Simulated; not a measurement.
# Ni2As4, a composed functional: a self-consistent calculation at fixed positions

Program: an electronic-structure code (development build), plane waves with its own PAW datasets. The cell is a known structure type with other elements put in, at an estimated volume. It was generated, and needn't be a real material.

## Input

Lengths are in Å, energies in eV and positions fractional. Keys for the starting density, mixing and convergence are left out.

```yaml
crystal:
  lattice:
    - [5.242826, 0.0, 0.0]
    - [0.0, 5.988338, 0.0]
    - [0.0, 0.0, 2.90378]
  atoms:
    - { symbol: Ni, position: [0.0, 0.0, 0.0] }
    - { symbol: Ni, position: [0.5, 0.5, 0.5] }
    - { symbol: As, position: [0.17067, 0.36607, 0.0] }
    - { symbol: As, position: [0.82933, 0.63393, 0.0] }
    - { symbol: As, position: [0.67067, 0.13393, 0.5] }
    - { symbol: As, position: [0.32933, 0.86607, 0.5] }
kpoints:
  mp_grid: { grid: [4, 3, 6], shift: [0.5, 0.0, 0.0] }
magnetization:
  spin_polarized: false
scf:
  occupations: { method: gaussian, width: 0.1137 }
  lower_state_search: "off"
hamiltonian:
  pseudopotentials: { kind: paw }
  xc: { exchange: rpbe, correlation: pbe }
basis:
  ecutwfc: 420
```

## Result

- Free energy: -31137.9006 eV per cell, -5189.6501 eV per atom (its zero depends on the PAW datasets)
- Energy extrapolated to zero smearing: -31137.8880 eV per cell
- Valence electrons: 96
- k-points at the start of the run: 16
- Spin: not polarised

Electrons near each atom are the smooth valence density's integral over a sphere (radii in Å: Ni 1.38, As 1.40). The spheres may overlap, only waves up to 11 Å⁻¹ are summed, and the values aren't ionic charges.

| Atom | Electrons |
|---|---|
| Ni 1 | 18.12 |
| Ni 2 | 18.12 |
| As 3 | 14.25 |
| As 4 | 14.25 |
| As 5 | 14.25 |
| As 6 | 14.25 |

Long-wave Fourier components of the smooth valence density, as its integral over the cell times exp(-iG·r), in electrons:

| h k l | d, Å | Re | Im |
|---|---|---|---|
| 1 1 0 | 3.945 | 15.5 | 0.00 |
| 1 -1 0 | 3.945 | 15.5 | 0.00 |
| 0 2 0 | 2.994 | 22.7 | 0.00 |
| 2 0 0 | 2.621 | 5.54 | 0.00 |
| 0 1 1 | 2.613 | 1.07 | 0.00 |
| 0 1 -1 | 2.613 | 1.07 | 0.00 |
| 1 2 0 | 2.600 | 31.5 | 0.00 |
| 1 -2 0 | 2.600 | -31.5 | 0.00 |
| 1 0 1 | 2.540 | 41.9 | 0.00 |
| 1 0 -1 | 2.540 | 41.9 | 0.00 |
| 2 1 0 | 2.401 | -21.3 | 0.00 |
| 2 -1 0 | 2.401 | 21.3 | 0.00 |
| 1 1 1 | 2.338 | -21.7 | 0.00 |
| 1 1 -1 | 2.338 | -21.7 | 0.00 |

This state isn't known to be the ground state.
